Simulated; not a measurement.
# Pd3Cm, PBE: a self-consistent calculation at fixed positions

Program: an electronic-structure code (development build), plane waves with its own PAW datasets. The cell is strained, with displaced atoms. It was generated, and needn't be a real material.

## Input

Lengths are in Å, energies in eV and positions fractional. Keys for the starting density, mixing and convergence are left out.

```yaml
crystal:
  lattice:
    - [4.232779, 0.008935, -0.028453]
    - [0.008935, 4.155074, -0.028517]
    - [-0.028453, -0.028517, 4.24168]
  atoms:
    - { symbol: Pd, position: [0.98894, 0.495316, 0.497573], spin: 1, spin_axis: [0.4436, -0.00509, 0.89621] }
    - { symbol: Pd, position: [0.499497, 0.024723, 0.514064], spin: 1, spin_axis: [0.45079, 0.00692, -0.8926] }
    - { symbol: Pd, position: [0.500837, 0.500318, 0.020784], spin: 1, spin_axis: [0.4436, -0.00509, 0.89621] }
    - { symbol: Cm, position: [0.004506, 0.986418, 0.003508], spin: 7, spin_axis: [0.45079, 0.00692, -0.8926] }
kpoints:
  mp_grid: { grid: [4, 4, 4], shift: [0.0, 0.5, 0.0] }
magnetization:
  noncollinear: true
  spin_orbit: false
scf:
  occupations: { method: fermi_dirac }
hamiltonian:
  pseudopotentials: { kind: paw }
  xc: pbe
basis:
  ecutwfc: 420
```

## Result

- Free energy: -37115.9195 eV per cell, -9278.9799 eV per atom (its zero depends on the PAW datasets)
- Energy extrapolated to zero smearing: -37115.8987 eV per cell
- Valence electrons: 72
- k-points at the start of the run: 32
- Spin: spinor wavefunctions
- Total spin moment of the cell: about (3.2, 0.1, -6.3) μB

Electrons near each atom are the smooth valence density's integral over a sphere (radii in Å: Pd 1.40, Cm 1.40). The spheres may overlap, only waves up to 11 Å⁻¹ are summed, and the values aren't ionic charges. The spin moments are the program's own, under a smooth weight round each atom that overlaps its neighbours', so an atom can show some of a neighbour's spin and they needn't add up to the total.

| Atom | Electrons | Spin moment (x, y, z), μB |
|---|---|---|
| Pd 1 | 17.26 | 0.02, 0.00, -0.04 |
| Pd 2 | 17.25 | 0.02, 0.00, -0.04 |
| Pd 3 | 17.26 | 0.02, 0.00, -0.04 |
| Cm 4 | 15.47 | 2.80, 0.04, -5.45 |

Long-wave Fourier components of the smooth valence density, as its integral over the cell times exp(-iG·r), in electrons:

| h k l | d, Å | Re | Im |
|---|---|---|---|
| 0 0 1 | 4.241 | -1.78 | -1.10 |
| 1 0 0 | 4.232 | -1.76 | 0.66 |
| 0 1 0 | 4.155 | -1.96 | -1.52 |
| 1 0 -1 | 3.016 | -2.02 | -1.08 |
| 0 1 -1 | 2.988 | -2.03 | 0.47 |
| 1 0 1 | 2.976 | -2.00 | -0.88 |
| 1 1 0 | 2.971 | -1.92 | 1.06 |
| 1 -1 0 | 2.959 | -2.00 | -3.38 |
| 0 1 1 | 2.948 | -1.69 | 5.40 |
| 1 1 -1 | 2.455 | 36.3 | 1.97 |
| 1 -1 1 | 2.427 | 35.8 | -1.08 |
| 1 -1 -1 | 2.426 | 35.5 | 3.09 |
| 1 1 1 | 2.412 | 35.3 | -2.21 |
| 0 0 2 | 2.120 | 29.8 | -3.53 |

This state isn't known to be the ground state. An open f shell has many self-consistent states, and a run often ends in a higher one.
